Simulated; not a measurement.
# SiSe, a composed functional: a self-consistent calculation at fixed positions

Program: an electronic-structure code (development build), plane waves with its own PAW datasets. The system is an isolated atom, molecule or cluster in a periodic box.

## Input

Lengths are in Å, energies in eV and positions fractional. Keys for the starting density, mixing and convergence are left out.

```yaml
crystal:
  lattice:
    - [11.023338, 0.0, 0.0]
    - [0.0, 12.017808, 0.0]
    - [0.0, 0.0, 12.275858]
  atoms:
    - { symbol: Si, position: [0.486678598, 0.543550925, 0.431291492], spin: 2.0 }
    - { symbol: Se, position: [0.513321402, 0.456449075, 0.568708508] }
kpoints:
  mp_grid: { grid: [1, 1, 1], shift: [0, 0, 0] }
magnetization:
  spin_polarized: true
scf:
  occupations: { method: gaussian, width: 0.0385 }
hamiltonian:
  pseudopotentials: { kind: paw }
  xc: { preset: r2scan0, exx: 0.318 }
basis:
  ecutwfc: 500
```

## Result

- Free energy: -6114.4464 eV per cell, -3057.2232 eV per atom (its zero depends on the PAW datasets)
- Valence electrons: 20
- k-points at the start of the run: 1
- Spin: collinear, with every site's spin moment under 0.01 μB

Electrons near each atom are the smooth valence density's integral over a sphere (radii in Å: Si 1.40, Se 1.40). The spheres may overlap, only waves up to 11 Å⁻¹ are summed, and the values aren't ionic charges.

| Atom | Electrons |
|---|---|
| Si 1 | 3.25 |
| Se 2 | 15.14 |

Long-wave Fourier components of the smooth valence density, as its integral over the cell times exp(-iG·r), in electrons:

| h k l | d, Å | Re | Im |
|---|---|---|---|
| 0 0 1 | 12.276 | -17.5 | 5.08 |
| 0 1 0 | 12.018 | -18.5 | -3.27 |
| 1 0 0 | 11.023 | -19.0 | 1.01 |
| 0 1 1 | 8.588 | 18.3 | -1.87 |
| 0 1 -1 | 8.588 | 14.1 | 7.80 |
| 1 0 1 | 8.202 | 16.0 | -5.88 |
| 1 0 -1 | 8.202 | 17.3 | 4.05 |
| 1 1 0 | 8.123 | 18.0 | 2.24 |
| 1 -1 0 | 8.123 | 17.2 | -4.16 |
| 1 1 1 | 6.774 | -17.2 | 2.80 |
| 1 1 -1 | 6.774 | -14.4 | -6.85 |
| 1 -1 1 | 6.774 | -12.5 | 8.39 |
| 1 -1 -1 | 6.774 | -17.7 | -0.87 |
| 0 0 2 | 6.138 | 11.2 | -8.91 |

This state isn't known to be the ground state.
